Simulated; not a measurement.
# P2Ti, PBE0: a self-consistent calculation at fixed positions

Program: an electronic-structure code (development build), plane waves with its own PAW datasets. The cell is a crystal's, with a point defect. It was generated, and needn't be a real material.

## Input

Lengths are in Å, energies in eV and positions fractional. Keys for the starting density, mixing and convergence are left out.

```yaml
crystal:
  lattice:
    - [-2.705647, 0.030125, 2.720655]
    - [2.578758, 0.008926, 2.593767]
    - [-0.021199, 5.3226, 0.039051]
  atoms:
    - { symbol: P, position: [0.053759, 0.981733, 0.505134], spin: 0.0 }
    - { symbol: P, position: [0.493832, 0.514354, 0.052337], spin: 0.0 }
    - { symbol: Ti, position: [0.435992, 0.545066, 0.436674], spin: 1.0 }
kpoints:
  mp_grid: { grid: [5, 5, 4], shift: [0, 0, 0] }
magnetization:
  spin_polarized: true
scf:
  occupations: { method: fermi_dirac }
hamiltonian:
  pseudopotentials: { kind: paw }
  xc: pbe0
basis:
  ecutwfc: 420
```

## Result

- Free energy: -4009.9941 eV per cell, -1336.6647 eV per atom (its zero depends on the PAW datasets)
- Energy extrapolated to zero smearing: -4009.9893 eV per cell
- Valence electrons: 22
- k-points at the start of the run: 51
- Spin: collinear
- Total spin moment of the cell: about 0.0 μB

Electrons near each atom are the smooth valence density's integral over a sphere (radii in Å: P 1.39, Ti 1.40). The spheres may overlap, only waves up to 11 Å⁻¹ are summed, and the values aren't ionic charges. The spin moments are the program's own, from other spheres that don't overlap.

| Atom | Electrons | Spin moment, μB |
|---|---|---|
| P 1 | 4.44 | -0.06 |
| P 2 | 4.39 | 0.01 |
| Ti 3 | 11.24 | 0.07 |

Long-wave Fourier components of the smooth valence density, as its integral over the cell times exp(-iG·r), in electrons:

| h k l | d, Å | Re | Im |
|---|---|---|---|
| 0 0 1 | 5.322 | -9.29 | -5.00 |
| 1 0 0 | 3.837 | -8.00 | -4.46 |
| 0 1 0 | 3.658 | -8.04 | 2.91 |
| 1 0 1 | 3.136 | 1.53 | 6.77 |
| 1 0 -1 | 3.089 | 4.01 | -0.03 |
| 0 1 1 | 3.021 | 3.89 | 1.43 |
| 0 1 -1 | 3.008 | 2.10 | -5.37 |
| 0 0 2 | 2.661 | 6.61 | 3.77 |
| 1 1 0 | 2.655 | 8.97 | 0.47 |
| 1 -1 0 | 2.640 | 7.29 | 3.76 |
| 1 1 1 | 2.389 | -5.17 | -3.16 |
| 1 -1 1 | 2.372 | -2.46 | -5.05 |
| 1 1 -1 | 2.362 | -5.64 | 2.12 |
| 1 -1 -1 | 2.358 | -5.39 | -0.78 |

This state isn't known to be the ground state.
